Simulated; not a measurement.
# Pt3Mg3Be3, PBE: a self-consistent calculation at fixed positions

Program: an electronic-structure code (development build), plane waves with its own PAW datasets. The cell is a known structure type with other elements put in, then strained and with its atoms displaced. It was generated, and needn't be a real material.

## Input

Lengths are in Å, energies in eV and positions fractional. Keys for the starting density, mixing and convergence are left out.

```yaml
crystal:
  lattice:
    - [6.59421, 0.000823, 0.000482]
    - [-3.296392, 5.710481, -1.3e-05]
    - [0.000265, 0.000145, 3.624031]
  atoms:
    - { symbol: Pt, position: [0.344941, 0.676536, 0.505026] }
    - { symbol: Pt, position: [0.669276, 0.321324, 0.490229] }
    - { symbol: Mg, position: [0.246992, 0.003677, 0.505082] }
    - { symbol: Mg, position: [0.755384, 0.766249, 0.488155] }
    - { symbol: Mg, position: [0.994734, 0.244683, 0.495962] }
    - { symbol: Pt, position: [0.001361, 0.000675, 0.014203] }
    - { symbol: Be, position: [0.583094, 0.990758, 0.999719] }
    - { symbol: Be, position: [0.417796, 0.413358, 0.001771] }
    - { symbol: Be, position: [0.003664, 0.598567, 0.003509] }
kpoints:
  mp_grid: { grid: [3, 3, 5], shift: [0.0, 0.0, 0.0] }
magnetization:
  spin_polarized: false
scf:
  occupations: { method: fermi_dirac }
  lower_state_search: "off"
hamiltonian:
  pseudopotentials: { kind: paw }
  xc: pbe
basis:
  ecutwfc: 420
```

## Result

- Free energy: -43619.5714 eV per cell, -4846.6190 eV per atom (its zero depends on the PAW datasets)
- Energy extrapolated to zero smearing: -43619.5337 eV per cell
- Valence electrons: 90
- k-points at the start of the run: 23
- Spin: not polarised

Electrons near each atom are the smooth valence density's integral over a sphere (radii in Å: Pt 1.40, Mg 1.40, Be 1.31). The spheres may overlap, only waves up to 11 Å⁻¹ are summed, and the values aren't ionic charges.

| Atom | Electrons |
|---|---|
| Pt 1 | 17.01 |
| Pt 2 | 16.99 |
| Mg 3 | 9.60 |
| Mg 4 | 9.62 |
| Mg 5 | 9.60 |
| Pt 6 | 17.38 |
| Be 7 | 1.56 |
| Be 8 | 1.45 |
| Be 9 | 1.46 |

Long-wave Fourier components of the smooth valence density, as its integral over the cell times exp(-iG·r), in electrons:

| h k l | d, Å | Re | Im |
|---|---|---|---|
| 1 0 0 | 5.711 | 7.54 | 0.87 |
| 0 1 0 | 5.711 | 11.0 | -0.23 |
| 1 -1 0 | 5.710 | 7.22 | 1.35 |
| 0 0 1 | 3.624 | -33.4 | -2.09 |
| 1 1 0 | 3.297 | 27.7 | -13.6 |
| 2 -1 0 | 3.297 | 26.7 | 10.7 |
| 1 -2 0 | 3.297 | 28.8 | -14.5 |
| 1 0 1 | 3.060 | 16.3 | -1.91 |
| 0 1 1 | 3.060 | 11.7 | -0.39 |
| 1 -1 1 | 3.060 | 14.6 | -2.50 |
| 0 1 -1 | 3.060 | 12.8 | 0.98 |
| 1 0 -1 | 3.060 | 13.0 | 0.25 |
| 1 -1 -1 | 3.060 | 15.5 | 0.12 |
| 2 0 0 | 2.856 | -5.01 | 1.31 |

This state isn't known to be the ground state.
